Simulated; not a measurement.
# Pd3Al3Gd3, r2SCAN: a self-consistent calculation at fixed positions

Program: an electronic-structure code (development build), plane waves with its own PAW datasets. The cell is a known structure type with other elements put in, at an estimated volume. It was generated, and needn't be a real material.

## Input

Lengths are in Å, energies in eV and positions fractional. Keys for the starting density, mixing and convergence are left out.

```yaml
crystal:
  lattice:
    - [7.127671, 0.0, 0.0]
    - [-3.563835, 6.172747, 0.0]
    - [0.0, 0.0, 3.6593]
  atoms:
    - { symbol: Pd, position: [0.6667, 0.3333, 0.5] }
    - { symbol: Pd, position: [0.3333, 0.6667, 0.5] }
    - { symbol: Al, position: [0.25849, 0.0, 0.5] }
    - { symbol: Al, position: [0.74151, 0.74151, 0.5] }
    - { symbol: Al, position: [0.0, 0.25849, 0.5] }
    - { symbol: Pd, position: [0.0, 0.0, 0.0] }
    - { symbol: Gd, position: [0.59265, 0.0, 0.0] }
    - { symbol: Gd, position: [0.40735, 0.40735, 0.0] }
    - { symbol: Gd, position: [0.0, 0.59265, 0.0] }
kpoints:
  mp_grid: { grid: [3, 3, 5], shift: [0.0, 0.0, 0.0] }
magnetization:
  spin_polarized: false
scf:
  occupations: { method: gaussian, width: 0.0547 }
  lower_state_search: standard
hamiltonian:
  pseudopotentials: { kind: paw }
  xc: r2scan
basis:
  ecutwfc: 500
```

## Result

- Free energy: -50599.1442 eV per cell, -5622.1271 eV per atom (its zero depends on the PAW datasets)
- Energy extrapolated to zero smearing: -50599.1364 eV per cell
- Valence electrons: 117
- k-points at the start of the run: 23 (the crystal's symmetry wasn't imposed)
- Spin: not polarised

Electrons near each atom are the smooth valence density's integral over a sphere (radii in Å: Pd 1.40, Al 1.40, Gd 1.40). The spheres may overlap, only waves up to 11 Å⁻¹ are summed, and the values aren't ionic charges.

| Atom | Electrons |
|---|---|
| Pd 1 | 17.64 |
| Pd 2 | 17.64 |
| Al 3 | 2.27 |
| Al 4 | 2.27 |
| Al 5 | 2.27 |
| Pd 6 | 17.64 |
| Gd 7 | 16.07 |
| Gd 8 | 16.07 |
| Gd 9 | 16.07 |

Long-wave Fourier components of the smooth valence density, as its integral over the cell times exp(-iG·r), in electrons:

| h k l | d, Å | Re | Im |
|---|---|---|---|
| 0 1 0 | 6.173 | -8.51 | 0.00 |
| 1 0 0 | 6.173 | -8.51 | 0.00 |
| 1 -1 0 | 6.173 | -8.53 | 0.00 |
| 0 0 1 | 3.659 | 20.3 | 0.00 |
| 1 1 0 | 3.564 | 23.0 | 22.3 |
| 1 -2 0 | 3.564 | 23.0 | 22.3 |
| 2 -1 0 | 3.564 | 23.0 | -22.3 |
| 0 1 1 | 3.148 | 16.4 | 0.00 |
| 0 1 -1 | 3.148 | 16.4 | 0.00 |
| 1 0 1 | 3.148 | 16.4 | 0.01 |
| 1 0 -1 | 3.148 | 16.4 | -0.01 |
| 1 -1 1 | 3.148 | 16.5 | -0.01 |
| 1 -1 -1 | 3.148 | 16.4 | 0.01 |
| 0 2 0 | 3.086 | 18.8 | 0.00 |

This state isn't known to be the ground state.
